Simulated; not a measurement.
# Co2, PBE: a self-consistent calculation at fixed positions

Program: an electronic-structure code (development build), plane waves with its own PAW datasets. The cell is a known structure type with other elements put in, at an estimated volume. It was generated, and needn't be a real material.

## Input

Lengths are in Å, energies in eV and positions fractional. Keys for the starting density, mixing and convergence are left out.

```yaml
crystal:
  lattice:
    - [2.85694911, -0.0001475, -0.00397575]
    - [-0.01056503, 2.82872345, 0.07892792]
    - [0.06596766, -0.02650728, 2.76820735]
  atoms:
    - { symbol: Co, position: [0.952002992, 0.988885027, 0.014582725], spin: 2.03, spin_axis: [0.80254, -0.29946, 0.51599] }
    - { symbol: Co, position: [0.491326414, 0.493208902, 0.515678026], spin: 2.03, spin_axis: [-0.305, 0.53739, 0.78625] }
kpoints:
  mp_grid: { grid: [6, 6, 6], shift: [0.5, 0.5, 0.0] }
magnetization:
  noncollinear: true
  spin_orbit: false
scf:
  occupations: { method: methfessel_paxton, width: 0.2151 }
hamiltonian:
  pseudopotentials: { kind: paw }
  xc: pbe
basis:
  ecutwfc: 420
```

## Result

The moments were held by a constraint that the input above leaves out: spin_locking {"lock_directions": true}.

- Free energy: -10251.6013 eV per cell, -5125.8006 eV per atom (its zero depends on the PAW datasets)
- Energy extrapolated to zero smearing: -10251.6008 eV per cell
- Valence electrons: 34
- k-points at the start of the run: 108
- Spin: spinor wavefunctions
- Total spin moment of the cell: about (0.7, 0.3, 1.7) μB

Electrons near each atom are the smooth valence density's integral over a sphere (radii in Å: Co 1.39). The spheres may overlap, only waves up to 11 Å⁻¹ are summed, and the values aren't ionic charges. The spin moments are the program's own, under a smooth weight round each atom that overlaps its neighbours', so an atom can show some of a neighbour's spin and they needn't add up to the total.

| Atom | Electrons | Spin moment (x, y, z), μB |
|---|---|---|
| Co 1 | 16.85 | 1.06, -0.39, 0.69 |
| Co 2 | 16.85 | -0.40, 0.71, 1.04 |

Long-wave Fourier components of the smooth valence density, as its integral over the cell times exp(-iG·r), in electrons:

| h k l | d, Å | Re | Im |
|---|---|---|---|
| 1 0 0 | 2.856 | -0.54 | 2.99 |
| 0 1 0 | 2.829 | -0.02 | 0.33 |
| 0 0 1 | 2.768 | 0.01 | 0.08 |
| 1 -1 0 | 2.014 | 18.9 | 2.31 |
| 1 0 1 | 2.010 | 18.9 | 1.57 |
| 1 1 0 | 2.006 | 18.4 | 4.39 |
| 0 1 1 | 1.997 | 19.0 | -0.74 |
| 1 0 -1 | 1.966 | 17.9 | 5.02 |
| 0 1 -1 | 1.961 | 18.5 | 2.82 |
| 1 1 1 | 1.647 | -0.31 | 2.19 |
| 1 -1 1 | 1.631 | -0.05 | 1.76 |
| 1 -1 -1 | 1.627 | -0.36 | 1.62 |
| 1 1 -1 | 1.602 | -0.66 | 1.93 |
| 2 0 0 | 1.428 | 12.0 | 4.48 |
